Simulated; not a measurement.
# F4S2Tb3, a composed functional: a self-consistent calculation at fixed positions

Program: an electronic-structure code (development build), plane waves with its own PAW datasets. The cell is a known structure type with other elements put in, at an estimated volume. It was generated, and needn't be a real material.

## Input

Lengths are in Å, energies in eV and positions fractional. Keys for the starting density, mixing and convergence are left out.

```yaml
crystal:
  lattice:
    - [0.0, 3.960788, 0.0]
    - [3.960788, 0.0, 0.0]
    - [1.980394, 1.980394, -9.701927]
  atoms:
    - { symbol: F, position: [0.9201, 0.4201, 0.1598] }
    - { symbol: F, position: [0.4201, 0.9201, 0.1598] }
    - { symbol: F, position: [0.0799, 0.5799, 0.8402] }
    - { symbol: F, position: [0.5799, 0.0799, 0.8402] }
    - { symbol: S, position: [0.1913, 0.1913, 0.6174] }
    - { symbol: S, position: [0.8087, 0.8087, 0.3826] }
    - { symbol: Tb, position: [0.0, 0.0, 0.0] }
    - { symbol: Tb, position: [0.34054, 0.34054, 0.31892] }
    - { symbol: Tb, position: [0.65946, 0.65946, 0.68108] }
kpoints:
  mp_grid: { grid: [5, 5, 2], shift: [0.5, 0.5, 0.0] }
magnetization:
  spin_polarized: false
scf:
  occupations: { method: gaussian, width: 0.2506 }
  lower_state_search: "off"
hamiltonian:
  pseudopotentials: { kind: paw }
  xc:
    exchange: { pbe: { weight: 1.0, kappa: 0.873, mu: 0.1312 } }
    correlation: { pbe: { weight: 1.0, beta: 0.0762 } }
basis:
  ecutwfc: 420
```

## Result

- Free energy: -34456.1066 eV per cell, -3828.4563 eV per atom (its zero depends on the PAW datasets)
- Energy extrapolated to zero smearing: -34454.7779 eV per cell
- Valence electrons: 97
- k-points at the start of the run: 18
- Spin: not polarised

Electrons near each atom are the smooth valence density's integral over a sphere (radii in Å: F 0.96, S 1.32, Tb 1.40). The spheres may overlap, only waves up to 11 Å⁻¹ are summed, and the values aren't ionic charges.

| Atom | Electrons |
|---|---|
| F 1 | 6.69 |
| F 2 | 6.69 |
| F 3 | 6.69 |
| F 4 | 6.69 |
| S 5 | 5.33 |
| S 6 | 5.33 |
| Tb 7 | 16.71 |
| Tb 8 | 16.74 |
| Tb 9 | 16.74 |

Long-wave Fourier components of the smooth valence density, as its integral over the cell times exp(-iG·r), in electrons:

| h k l | d, Å | Re | Im |
|---|---|---|---|
| 0 0 1 | 9.702 | 9.13 | 0.00 |
| 0 0 2 | 4.851 | -14.6 | 0.00 |
| 0 1 0 | 3.881 | 1.79 | 0.00 |
| 0 1 1 | 3.881 | 1.79 | 0.00 |
| 1 0 0 | 3.881 | 1.79 | 0.00 |
| 1 0 1 | 3.881 | 1.79 | 0.00 |
| 0 1 2 | 3.378 | 32.0 | 0.00 |
| 0 1 -1 | 3.378 | 32.0 | 0.00 |
| 1 0 2 | 3.378 | 32.0 | 0.00 |
| 1 0 -1 | 3.378 | 32.0 | 0.00 |
| 0 0 3 | 3.234 | 16.9 | 0.00 |
| 1 1 1 | 2.801 | 16.6 | 0.00 |
| 1 -1 0 | 2.801 | 16.6 | 0.00 |
| 0 1 3 | 2.772 | 9.01 | 0.00 |

This state isn't known to be the ground state.
